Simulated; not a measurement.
# Ti4N4Br4, a composed functional: a self-consistent calculation at fixed positions

Program: an electronic-structure code (development build), plane waves with its own PAW datasets. The cell is strained, with displaced atoms. It was generated, and needn't be a real material.

## Input

Lengths are in Å, energies in eV and positions fractional. Keys for the starting density, mixing and convergence are left out.

```yaml
crystal:
  lattice:
    - [3.86648, 3.333981, -0.006276]
    - [-3.878066, 3.347567, 0.026657]
    - [-0.034937, 0.025352, 8.186173]
  atoms:
    - { symbol: Ti, position: [0.242183, 0.250093, 0.089367] }
    - { symbol: Ti, position: [0.73983, 0.754519, 0.082268] }
    - { symbol: Ti, position: [0.74119, 0.253626, 0.911072] }
    - { symbol: Ti, position: [0.284948, 0.769289, 0.922118] }
    - { symbol: "N", position: [0.006792, 0.982503, 0.948174] }
    - { symbol: "N", position: [0.485577, 0.474605, 0.953505] }
    - { symbol: "N", position: [0.476457, 0.016327, 0.063274] }
    - { symbol: "N", position: [0.005205, 0.479098, 0.034566] }
    - { symbol: Br, position: [0.015938, 0.012366, 0.335579] }
    - { symbol: Br, position: [0.491049, 0.474632, 0.338174] }
    - { symbol: Br, position: [0.506027, 0.977606, 0.648907] }
    - { symbol: Br, position: [0.989983, 0.513467, 0.7008] }
kpoints:
  mp_grid: { grid: [4, 4, 3], shift: [0.5, 0.5, 0.0] }
magnetization:
  spin_polarized: true
scf:
  occupations: { method: fermi_dirac }
hamiltonian:
  pseudopotentials: { kind: paw }
  xc: { exchange: rpw86, correlation: lyp }
basis:
  ecutwfc: 420
```

## Result

- Free energy: -22927.1518 eV per cell, -1910.5960 eV per atom (its zero depends on the PAW datasets)
- Energy extrapolated to zero smearing: -22927.1501 eV per cell
- Valence electrons: 96
- k-points at the start of the run: 24
- Spin: collinear, with every site's spin moment under 0.01 μB

Electrons near each atom are the smooth valence density's integral over a sphere (radii in Å: Ti 1.40, N 1.02, Br 1.40). The spheres may overlap, only waves up to 11 Å⁻¹ are summed, and the values aren't ionic charges.

| Atom | Electrons |
|---|---|
| Ti 1 | 12.20 |
| Ti 2 | 11.33 |
| Ti 3 | 11.74 |
| Ti 4 | 11.85 |
| N 5 | 5.04 |
| N 6 | 5.15 |
| N 7 | 5.16 |
| N 8 | 5.08 |
| Br 9 | 6.10 |
| Br 10 | 6.09 |
| Br 11 | 6.06 |
| Br 12 | 6.19 |

Long-wave Fourier components of the smooth valence density, as the integral over the cell of the density times exp(-iG·r), in electrons:

| h k l | d, Å | Re | Im |
|---|---|---|---|
| 0 0 1 | 8.186 | 43.8 | 0.03 |
| 0 1 0 | 5.067 | 1.24 | -1.42 |
| 1 0 0 | 5.050 | -2.69 | -1.49 |
| 0 1 1 | 4.329 | -2.31 | -1.73 |
| 1 0 -1 | 4.300 | 1.46 | -1.42 |
| 1 0 1 | 4.296 | -2.77 | -0.66 |
| 0 1 -1 | 4.289 | 1.37 | 0.42 |
| 0 0 2 | 4.093 | 21.6 | 0.88 |
| 1 -1 0 | 3.872 | 0.21 | -0.25 |
| 1 -1 -1 | 3.512 | -0.69 | 24.2 |
| 1 -1 1 | 3.489 | -0.34 | -23.9 |
| 1 1 0 | 3.341 | -0.63 | -2.58 |
| 0 1 2 | 3.200 | 2.24 | -1.07 |
| 1 0 -2 | 3.181 | -1.75 | -1.83 |

This state isn't known to be the ground state.
